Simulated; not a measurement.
# Bi4Pr2Br2O8, PBE: a self-consistent calculation at fixed positions

Program: an electronic-structure code (development build), plane waves with its own PAW datasets. The cell is a slab in vacuum. It was generated, and needn't be a real material.

## Input

Lengths are in Å, energies in eV and positions fractional. Keys for the starting density, mixing and convergence are left out.

```yaml
crystal:
  lattice:
    - [9.258846, 0.0, 0.0]
    - [0.020059, 3.944915, 0.0]
    - [0.0, 0.0, 19.548701]
  atoms:
    - { symbol: Bi, position: [0.72771, 0.525965, 0.048026] }
    - { symbol: Bi, position: [0.707381, 0.485237, 0.255276] }
    - { symbol: Bi, position: [0.266795, 0.49294, 0.053686] }
    - { symbol: Bi, position: [0.283939, 0.512447, 0.256846] }
    - { symbol: Pr, position: [0.0018, 0.070889, 0.1489] }
    - { symbol: Pr, position: [0.007833, 0.019244, 0.351596] }
    - { symbol: Br, position: [0.513671, 0.042255, 0.147912] }
    - { symbol: Br, position: [0.495987, 0.026018, 0.350658] }
    - { symbol: O, position: [0.836698, 0.496094, 0.153144] }
    - { symbol: O, position: [0.840253, 0.501976, 0.354521] }
    - { symbol: O, position: [0.842013, 0.97266, 0.043996] }
    - { symbol: O, position: [0.835747, 0.011276, 0.259026] }
    - { symbol: O, position: [0.156138, 0.518155, 0.151284] }
    - { symbol: O, position: [0.157891, 0.501435, 0.351464] }
    - { symbol: O, position: [0.169735, 0.971383, 0.051835] }
    - { symbol: O, position: [0.171206, 0.025735, 0.255633] }
kpoints:
  mp_grid: { grid: [2, 5, 1], shift: [0.0, 0.0, 0.0] }
magnetization:
  spin_polarized: false
scf:
  occupations: { method: fermi_dirac }
  lower_state_search: "off"
hamiltonian:
  pseudopotentials: { kind: paw }
  xc: pbe
basis:
  ecutwfc: 420
```

## Result

- Free energy: -73566.7251 eV per cell, -4597.9203 eV per atom (its zero depends on the PAW datasets)
- Energy extrapolated to zero smearing: -73566.2440 eV per cell
- Valence electrons: 148
- k-points at the start of the run: 6
- Spin: not polarised

Electrons near each atom are the smooth valence density's integral over a sphere (radii in Å: Bi 1.40, Pr 1.40, Br 1.40, O 0.95). The spheres may overlap, only waves up to 11 Å⁻¹ are summed, and the values aren't ionic charges.

| Atom | Electrons |
|---|---|
| Bi 1 | 12.73 |
| Bi 2 | 12.62 |
| Bi 3 | 12.80 |
| Bi 4 | 12.71 |
| Pr 5 | 10.40 |
| Pr 6 | 10.34 |
| Br 7 | 6.05 |
| Br 8 | 6.01 |
| O 9 | 5.64 |
| O 10 | 5.53 |
| O 11 | 5.60 |
| O 12 | 5.63 |
| O 13 | 5.68 |
| O 14 | 5.61 |
| O 15 | 5.65 |
| O 16 | 5.67 |

Long-wave Fourier components of the smooth valence density, as its integral over the cell times exp(-iG·r), in electrons:

| h k l | d, Å | Re | Im |
|---|---|---|---|
| 0 0 1 | 19.549 | 37.2 | -105 |
| 0 0 2 | 9.774 | -25.3 | -19.7 |
| 1 0 0 | 9.259 | 24.9 | -0.66 |
| 1 0 1 | 8.368 | 1.46 | -17.7 |
| 1 0 -1 | 8.368 | 3.77 | 18.8 |
| 1 0 2 | 6.722 | -4.02 | -0.26 |
| 1 0 -2 | 6.722 | -3.56 | 2.23 |
| 0 0 3 | 6.516 | 25.9 | -11.5 |
| 1 0 3 | 5.329 | 0.99 | -8.35 |
| 1 0 -3 | 5.329 | 2.96 | 8.76 |
| 0 0 4 | 4.887 | 2.08 | -36.1 |
| 2 0 0 | 4.629 | -33.2 | -2.97 |
| 2 0 1 | 4.505 | -25.8 | 17.7 |
| 2 0 -1 | 4.505 | -20.8 | -19.4 |

This state isn't known to be the ground state.
